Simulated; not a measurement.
# CsCl6Bi, PBE: a self-consistent calculation at fixed positions

Program: an electronic-structure code (development build), plane waves with its own PAW datasets. The cell is a known structure type with other elements put in, at an estimated volume. It was generated, and needn't be a real material.

## Input

Lengths are in Å, energies in eV and positions fractional. Keys for the starting density, mixing and convergence are left out.

```yaml
crystal:
  lattice:
    - [4.653337, 2.686601, 3.236798]
    - [-4.653337, 2.686601, 3.236798]
    - [0.0, -5.373213, 3.236798]
  atoms:
    - { symbol: Cs, position: [0.5, 0.5, 0.5] }
    - { symbol: Cl, position: [0.716, 0.789, 0.103] }
    - { symbol: Cl, position: [0.103, 0.716, 0.789] }
    - { symbol: Cl, position: [0.789, 0.103, 0.716] }
    - { symbol: Cl, position: [0.284, 0.211, 0.897] }
    - { symbol: Cl, position: [0.897, 0.284, 0.211] }
    - { symbol: Cl, position: [0.211, 0.897, 0.284] }
    - { symbol: Bi, position: [0.0, 0.0, 0.0] }
kpoints:
  mp_grid: { grid: [3, 3, 3], shift: [0.5, 0.5, 0.5] }
magnetization:
  spin_polarized: false
scf:
  occupations: { method: cold, width: 0.0376 }
  lower_state_search: "off"
hamiltonian:
  pseudopotentials: { kind: paw }
  xc: pbe
basis:
  ecutwfc: 420
```

## Result

- Free energy: -24549.3859 eV per cell, -3068.6732 eV per atom (its zero depends on the PAW datasets)
- Energy extrapolated to zero smearing: -24549.3859 eV per cell
- Valence electrons: 66
- k-points at the start of the run: 6
- Spin: not polarised

Electrons near each atom are the smooth valence density's integral over a sphere (radii in Å: Cs 1.40, Cl 1.28, Bi 1.40). The spheres may overlap, only waves up to 11 Å⁻¹ are summed, and the values aren't ionic charges.

| Atom | Electrons |
|---|---|
| Cs 1 | 6.68 |
| Cl 2 | 6.32 |
| Cl 3 | 6.32 |
| Cl 4 | 6.32 |
| Cl 5 | 6.32 |
| Cl 6 | 6.32 |
| Cl 7 | 6.32 |
| Bi 8 | 13.41 |

Long-wave Fourier components of the smooth valence density, as its integral over the cell times exp(-iG·r), in electrons:

| h k l | d, Å | Re | Im |
|---|---|---|---|
| 0 0 1 | 6.202 | 15.7 | 0.00 |
| 0 1 0 | 6.202 | 15.7 | 0.00 |
| 1 0 0 | 6.202 | 15.7 | 0.00 |
| 1 -1 0 | 4.653 | 13.5 | 0.00 |
| 0 1 -1 | 4.653 | 13.5 | 0.00 |
| 1 0 -1 | 4.653 | 13.5 | 0.00 |
| 0 1 1 | 4.159 | 16.9 | 0.00 |
| 1 0 1 | 4.159 | 16.9 | 0.00 |
| 1 1 0 | 4.159 | 16.9 | 0.00 |
| 1 1 -1 | 3.722 | 10.5 | 0.00 |
| 1 -1 1 | 3.722 | 10.5 | 0.00 |
| 1 -1 -1 | 3.722 | 10.5 | 0.00 |
| 1 1 1 | 3.237 | -13.1 | 0.00 |
| 0 0 2 | 3.101 | 0.07 | 0.00 |

This state isn't known to be the ground state.
